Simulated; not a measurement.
# BaIrO3, PBE with spin-orbit coupling: a self-consistent calculation at fixed positions

Program: an electronic-structure code (development build), plane waves with its own PAW datasets. The cell is strained, with displaced atoms. It was generated, and needn't be a real material.

## Input

Lengths are in Å, energies in eV and positions fractional. Keys for the starting density, mixing and convergence are left out.

```yaml
crystal:
  lattice:
    - [4.030065, -0.035645, -0.007262]
    - [-0.035645, 4.056235, -0.014854]
    - [-0.007262, -0.014854, 4.030808]
  atoms:
    - { symbol: Ba, position: [0.45741, 0.485509, 0.47626] }
    - { symbol: Ir, position: [0.993129, 0.979146, 0.988494], spin: 1, spin_axis: [0.99996, -0.00884, -0.0018] }
    - { symbol: O, position: [0.977975, 0.47284, 0.029277] }
    - { symbol: O, position: [0.512887, 0.990671, 0.99658] }
    - { symbol: O, position: [0.04039, 0.009589, 0.445297] }
kpoints:
  mp_grid: { grid: [5, 5, 5], shift: [0.5, 0.0, 0.0] }
magnetization:
  noncollinear: true
  spin_orbit: true
scf:
  occupations: { method: fermi_dirac, width: 0.0181 }
hamiltonian:
  pseudopotentials: { kind: paw_fr }
  xc: pbe
basis:
  ecutwfc: 420
```

## Result

- Free energy: -19623.4707 eV per cell, -3924.6941 eV per atom (its zero depends on the PAW datasets)
- Energy extrapolated to zero smearing: -19623.4686 eV per cell
- Valence electrons: 45
- k-points at the start of the run: 125
- Spin: spinor wavefunctions, with every site's spin moment under 0.01 μB

Electrons near each atom are the smooth valence density's integral over a sphere (radii in Å: Ba 1.40, Ir 1.40, O 0.95). The spheres may overlap, only waves up to 11 Å⁻¹ are summed, and the values aren't ionic charges.

| Atom | Electrons |
|---|---|
| Ba 1 | 7.46 |
| Ir 2 | 16.44 |
| O 3 | 5.71 |
| O 4 | 5.72 |
| O 5 | 5.77 |

Long-wave Fourier components of the smooth valence density, as the integral over the cell of the density times exp(-iG·r), in electrons:

| h k l | d, Å | Re | Im |
|---|---|---|---|
| 0 1 0 | 4.056 | 12.0 | 0.23 |
| 0 0 1 | 4.031 | 12.3 | -2.47 |
| 1 0 0 | 4.030 | 12.0 | -1.06 |
| 1 -1 0 | 2.884 | 8.07 | -0.37 |
| 0 1 -1 | 2.870 | 8.71 | 0.71 |
| 1 0 -1 | 2.855 | 8.59 | 4.38 |
| 0 1 1 | 2.848 | 7.89 | 1.83 |
| 1 0 1 | 2.845 | 7.72 | 2.02 |
| 1 1 0 | 2.834 | 7.62 | 0.12 |
| 1 -1 1 | 2.348 | -5.23 | -0.03 |
| 1 -1 -1 | 2.343 | -4.95 | 0.67 |
| 1 1 -1 | 2.327 | -4.22 | 1.04 |
| 1 1 1 | 2.310 | -5.32 | 0.40 |
| 0 2 0 | 2.028 | 15.6 | 2.72 |

This state isn't known to be the ground state.
